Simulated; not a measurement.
# Mg4Ge2Se8, PBEsol: a self-consistent calculation at fixed positions

Program: an electronic-structure code (development build), plane waves with its own PAW datasets. The cell is a known structure type with other elements put in, then strained and with its atoms displaced. It was generated, and needn't be a real material.

## Input

Lengths are in Å, energies in eV and positions fractional. Keys for the starting density, mixing and convergence are left out.

```yaml
crystal:
  lattice:
    - [0.030225, 4.917963, 4.974368]
    - [4.979765, 0.119504, 4.885089]
    - [5.193757, 5.042675, -0.094488]
  atoms:
    - { symbol: Mg, position: [0.018364, 0.006254, 0.953137] }
    - { symbol: Mg, position: [0.494349, 0.000999, 0.014167] }
    - { symbol: Mg, position: [0.07116, 0.932546, 0.515268] }
    - { symbol: Mg, position: [0.00674, 0.50206, 0.012405] }
    - { symbol: Ge, position: [0.597786, 0.654068, 0.618873] }
    - { symbol: Ge, position: [0.381373, 0.402556, 0.3562] }
    - { symbol: Se, position: [0.773423, 0.687922, 0.271404] }
    - { symbol: Se, position: [0.266903, 0.753592, 0.228564] }
    - { symbol: Se, position: [0.763613, 0.701031, 0.756644] }
    - { symbol: Se, position: [0.733192, 0.256278, 0.24867] }
    - { symbol: Se, position: [0.764667, 0.238574, 0.725272] }
    - { symbol: Se, position: [0.268111, 0.286079, 0.767845] }
    - { symbol: Se, position: [0.269357, 0.720737, 0.766357] }
    - { symbol: Se, position: [0.17713, 0.293818, 0.23957] }
kpoints:
  mp_grid: { grid: [3, 3, 3], shift: [0.0, 0.5, 0.0] }
magnetization:
  spin_polarized: false
scf:
  occupations: { method: fermi_dirac, width: 0.0167 }
  lower_state_search: "off"
hamiltonian:
  pseudopotentials: { kind: paw }
  xc: pbesol
basis:
  ecutwfc: 420
```

## Result

- Free energy: -59546.0058 eV per cell, -4253.2861 eV per atom (its zero depends on the PAW datasets)
- Energy extrapolated to zero smearing: -59546.0058 eV per cell
- Valence electrons: 196
- k-points at the start of the run: 14
- Spin: not polarised

Electrons near each atom are the smooth valence density's integral over a sphere (radii in Å: Mg 1.40, Ge 1.40, Se 1.40). The spheres may overlap, only waves up to 11 Å⁻¹ are summed, and the values aren't ionic charges.

| Atom | Electrons |
|---|---|
| Mg 1 | 9.29 |
| Mg 2 | 9.43 |
| Mg 3 | 9.47 |
| Mg 4 | 10.34 |
| Ge 5 | 14.42 |
| Ge 6 | 14.02 |
| Se 7 | 15.49 |
| Se 8 | 15.75 |
| Se 9 | 15.48 |
| Se 10 | 15.51 |
| Se 11 | 15.35 |
| Se 12 | 15.36 |
| Se 13 | 15.93 |
| Se 14 | 15.52 |

Long-wave Fourier components of the smooth valence density, as its integral over the cell times exp(-iG·r), in electrons:

| h k l | d, Å | Re | Im |
|---|---|---|---|
| 0 0 1 | 5.924 | 3.08 | 0.57 |
| 1 1 1 | 5.780 | -10.1 | 4.40 |
| 1 0 0 | 5.731 | 2.10 | -5.19 |
| 0 1 0 | 5.598 | -18.7 | 5.07 |
| 0 1 1 | 5.064 | -1.67 | 1.55 |
| 1 1 0 | 4.974 | 3.75 | -6.06 |
| 1 0 1 | 4.916 | 3.11 | -9.17 |
| 1 1 2 | 3.617 | -23.3 | -2.35 |
| 1 0 -1 | 3.616 | 18.9 | -4.00 |
| 2 1 1 | 3.497 | -20.2 | 21.6 |
| 0 1 -1 | 3.496 | 20.3 | -10.4 |
| 1 2 1 | 3.486 | -17.1 | 9.58 |
| 1 -1 0 | 3.445 | 12.1 | 2.02 |
| 0 1 2 | 3.115 | 37.1 | 3.63 |

This state isn't known to be the ground state.
